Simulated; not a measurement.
# CrCoPdSn, PBEsol: a self-consistent calculation at fixed positions

Program: an electronic-structure code (development build), plane waves with its own PAW datasets. The cell is a known structure type with other elements put in, at an estimated volume, with no exact symmetry. It was generated, and needn't be a real material.

## Input

Lengths are in Å, energies in eV and positions fractional. Keys for the starting density, mixing and convergence are left out.

```yaml
crystal:
  lattice:
    - [4.12338843, -0.07599924, -0.19971462]
    - [0.0050697, 4.25995698, -0.12986212]
    - [0.10065434, 0.02528383, 3.89774369]
  atoms:
    - { symbol: Cr, position: [0.985423288, 0.997264005, 0.991609762], spin: 2.45, spin_axis: [0.0, 0.0, 1.0] }
    - { symbol: Co, position: [0.002957905, 0.519448035, 0.509535323], spin: 2.45, spin_axis: [0.86603, 0.0, -0.5] }
    - { symbol: Pd, position: [0.518201073, 0.998698993, 0.505317827] }
    - { symbol: Sn, position: [0.484075802, 0.492779215, 0.004159001] }
kpoints:
  mp_grid: { grid: [4, 4, 5], shift: [0.0, 0.5, 0.5] }
magnetization:
  noncollinear: true
  spin_orbit: false
scf:
  occupations: { method: gaussian, width: 0.1848 }
hamiltonian:
  pseudopotentials: { kind: paw }
  xc: pbesol
basis:
  ecutwfc: 420
```

## Result

The moments were held by a constraint that the input above leaves out: spin_locking {"lock_directions": true}.

- Free energy: -21297.7364 eV per cell, -5324.4341 eV per atom (its zero depends on the PAW datasets)
- Energy extrapolated to zero smearing: -21297.6923 eV per cell
- Valence electrons: 63
- k-points at the start of the run: 40
- Spin: spinor wavefunctions
- Total spin moment of the cell: about (0.7, 0.0, 3.4) μB

Electrons near each atom are the smooth valence density's integral over a sphere (radii in Å: Cr 1.40, Co 1.39, Pd 1.40, Sn 1.40). The spheres may overlap, only waves up to 11 Å⁻¹ are summed, and the values aren't ionic charges. The spin moments are the program's own, under a smooth weight round each atom that overlaps its neighbours', so an atom can show some of a neighbour's spin and they needn't add up to the total.

| Atom | Electrons | Spin moment (x, y, z), μB |
|---|---|---|
| Cr 1 | 13.01 | 0.00, 0.00, 3.09 |
| Co 2 | 16.35 | 0.72, 0.00, -0.40 |
| Pd 3 | 17.26 | 0.01, 0.00, 0.10 |
| Sn 4 | 12.28 | -0.01, 0.00, 0.00 |

Long-wave Fourier components of the smooth valence density, as its integral over the cell times exp(-iG·r), in electrons:

| h k l | d, Å | Re | Im |
|---|---|---|---|
| 0 1 0 | 4.260 | 0.87 | 1.61 |
| 1 0 0 | 4.127 | 1.21 | 1.35 |
| 0 0 1 | 3.897 | -7.20 | 1.63 |
| 1 -1 0 | 2.989 | -6.59 | 1.26 |
| 1 1 0 | 2.941 | -6.62 | 5.15 |
| 0 1 -1 | 2.911 | 2.25 | -2.14 |
| 1 0 -1 | 2.867 | 0.19 | -2.05 |
| 0 1 1 | 2.841 | 2.12 | -1.45 |
| 1 0 1 | 2.801 | -0.03 | 0.07 |
| 1 1 -1 | 2.386 | 34.4 | -0.01 |
| 1 -1 1 | 2.372 | 34.2 | 0.21 |
| 1 -1 -1 | 2.371 | 34.1 | 1.64 |
| 1 1 1 | 2.311 | 33.0 | -1.41 |
| 0 2 0 | 2.130 | 30.5 | -1.56 |
